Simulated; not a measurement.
# HgSnCu2S4, r2SCAN +U with spin-orbit coupling: a self-consistent calculation at fixed positions

Program: an electronic-structure code (development build), plane waves with its own PAW datasets. The cell matches entry 2312276 of the Crystallography Open Database, at 0.993 times its volume per atom.

## Input

Lengths are in Å, energies in eV and positions fractional. Keys for the starting density, mixing and convergence are left out.

```yaml
crystal:
  lattice:
    - [0.0, 5.566389, 0.0]
    - [5.566389, 0.0, 0.0]
    - [2.783195, 2.783195, -5.41695]
  atoms:
    - { symbol: Hg, position: [0.0, 0.0, 0.0] }
    - { symbol: Sn, position: [0.5, 0.5, 0.0] }
    - { symbol: Cu, position: [0.25, 0.75, 0.5], spin: 1, spin_axis: [0.41565, 0.41565, -0.80899] }
    - { symbol: Cu, position: [0.75, 0.25, 0.5], spin: 1, spin_axis: [0.41565, 0.41565, -0.80899] }
    - { symbol: S, position: [0.60342, 0.60342, 0.27356] }
    - { symbol: S, position: [0.39658, 0.87698, 0.72644] }
    - { symbol: S, position: [0.12302, 0.12302, 0.27356] }
    - { symbol: S, position: [0.87698, 0.39658, 0.72644] }
kpoints:
  mp_grid: { grid: [4, 4, 4], shift: [0.0, 0.0, 0.5] }
magnetization:
  noncollinear: true
  spin_orbit: true
scf:
  occupations: { method: cold, width: 0.1226 }
hamiltonian:
  pseudopotentials: { kind: paw_fr }
  xc: r2scan
  hubbard:
    projectors: all-electron-ortho-atomic
    sites: [{ species: Cu, l: d, u_eff: 4.91 }]
basis:
  ecutwfc: 500
```

## Result

- Free energy: -36714.8243 eV per cell, -4589.3530 eV per atom (its zero depends on the PAW datasets)
- Energy extrapolated to zero smearing: -36714.8243 eV per cell
- Valence electrons: 96
- k-points at the start of the run: 32
- Spin: spinor wavefunctions, with every site's spin moment under 0.01 μB

Electrons near each atom are the smooth valence density's integral over a sphere (radii in Å: Hg 1.40, Sn 1.40, Cu 1.40, S 1.32). The spheres may overlap, only waves up to 11 Å⁻¹ are summed, and the values aren't ionic charges.

| Atom | Electrons |
|---|---|
| Hg 1 | 18.61 |
| Sn 2 | 12.34 |
| Cu 3 | 18.74 |
| Cu 4 | 18.74 |
| S 5 | 5.45 |
| S 6 | 5.45 |
| S 7 | 5.45 |
| S 8 | 5.45 |

Eigenvalues of the Hubbard occupation matrices (spin and orbital together):

- Cu 3 3d: 0.98 0.98 0.99 0.99 0.99 0.99 0.99 0.99 0.99 0.99
- Cu 4 3d: 0.98 0.98 0.99 0.99 0.99 0.99 0.99 0.99 0.99 0.99

Long-wave Fourier components of the smooth valence density, as its integral over the cell times exp(-iG·r), in electrons:

| h k l | d, Å | Re | Im |
|---|---|---|---|
| 0 0 1 | 5.417 | -9.09 | 0.00 |
| 0 1 1 | 4.951 | 4.84 | 0.00 |
| 1 0 1 | 4.951 | 4.84 | 0.00 |
| 0 1 0 | 4.951 | 4.84 | 0.00 |
| 1 0 0 | 4.951 | 4.84 | 0.00 |
| 1 -1 0 | 3.936 | -7.63 | 0.00 |
| 1 1 1 | 3.936 | -7.63 | 0.00 |
| 1 1 2 | 3.184 | 51.6 | 11.4 |
| 1 -1 1 | 3.184 | 51.6 | -11.4 |
| 1 -1 -1 | 3.184 | 51.6 | 11.4 |
| 1 1 0 | 3.184 | 51.6 | -11.4 |
| 0 1 2 | 3.030 | 5.06 | 0.00 |
| 1 0 2 | 3.030 | 5.06 | 0.00 |
| 0 1 -1 | 3.030 | 5.06 | 0.00 |

This state isn't known to be the ground state.
